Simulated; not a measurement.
# Ag4Y4, r2SCAN: a self-consistent calculation at fixed positions

Program: an electronic-structure code (development build), plane waves with its own PAW datasets. The cell is a slab in vacuum. It was generated, and needn't be a real material.

## Input

Lengths are in Å, energies in eV and positions fractional. Keys for the starting density, mixing and convergence are left out.

```yaml
crystal:
  lattice:
    - [5.277901, 0.0, 0.0]
    - [0.026654, 3.686878, 0.0]
    - [0.0, 0.0, 25.01853996]
  atoms:
    - { symbol: Ag, position: [0.750018, 0.98455, 0.34700557] }
    - { symbol: Ag, position: [0.205926, 0.994256, 0.43859433] }
    - { symbol: Ag, position: [0.774206, 0.019948, 0.5469893] }
    - { symbol: Ag, position: [0.274085, 0.053647, 0.65960721] }
    - { symbol: "Y", position: [0.138523, 0.466355, 0.33974804] }
    - { symbol: "Y", position: [0.799412, 0.432143, 0.44961179] }
    - { symbol: "Y", position: [0.318714, 0.441356, 0.5280268] }
    - { symbol: "Y", position: [0.748785, 0.472268, 0.66025196] }
kpoints:
  mp_grid: { grid: [4, 5, 1], shift: [0.5, 0.5, 0.0] }
magnetization:
  spin_polarized: false
scf:
  occupations: { method: gaussian, width: 0.0173 }
  lower_state_search: "off"
hamiltonian:
  pseudopotentials: { kind: paw }
  xc: r2scan
efield:
  axis: 3
  dipole_correction: true
basis:
  ecutwfc: 500
```

## Result

- Free energy: -45852.4474 eV per cell, -5731.5559 eV per atom (its zero depends on the PAW datasets)
- Energy extrapolated to zero smearing: -45852.4474 eV per cell
- Valence electrons: 120
- k-points at the start of the run: 10
- Spin: not polarised

Electrons near each atom are the smooth valence density's integral over a sphere (radii in Å: Ag 1.40, Y 1.40). The spheres may overlap, only waves up to 11 Å⁻¹ are summed, and the values aren't ionic charges.

| Atom | Electrons |
|---|---|
| Ag 1 | 18.12 |
| Ag 2 | 18.25 |
| Ag 3 | 18.11 |
| Ag 4 | 17.99 |
| Y 5 | 8.82 |
| Y 6 | 8.91 |
| Y 7 | 8.81 |
| Y 8 | 8.66 |

Long-wave Fourier components of the smooth valence density, as the integral over the cell of the density times exp(-iG·r), in electrons:

| h k l | d, Å | Re | Im |
|---|---|---|---|
| 0 0 1 | 25.018 | -89.1 | -2.65 |
| 0 0 2 | 12.509 | 23.8 | 5.78 |
| 0 0 3 | 8.339 | 21.8 | -7.77 |
| 0 0 4 | 6.255 | -19.1 | 6.05 |
| 1 0 0 | 5.278 | 8.78 | 2.92 |
| 1 0 1 | 5.164 | 1.40 | -11.6 |
| 1 0 -1 | 5.164 | -15.4 | 6.20 |
| 0 0 5 | 5.004 | -12.1 | -0.24 |
| 1 0 2 | 4.863 | -1.31 | 13.0 |
| 1 0 -2 | 4.863 | 7.39 | -9.32 |
| 1 0 3 | 4.460 | -12.0 | -7.08 |
| 1 0 -3 | 4.460 | 13.0 | 6.01 |
| 0 0 6 | 4.170 | 29.6 | -6.65 |
| 1 0 4 | 4.034 | 27.7 | 0.30 |

This state isn't known to be the ground state.
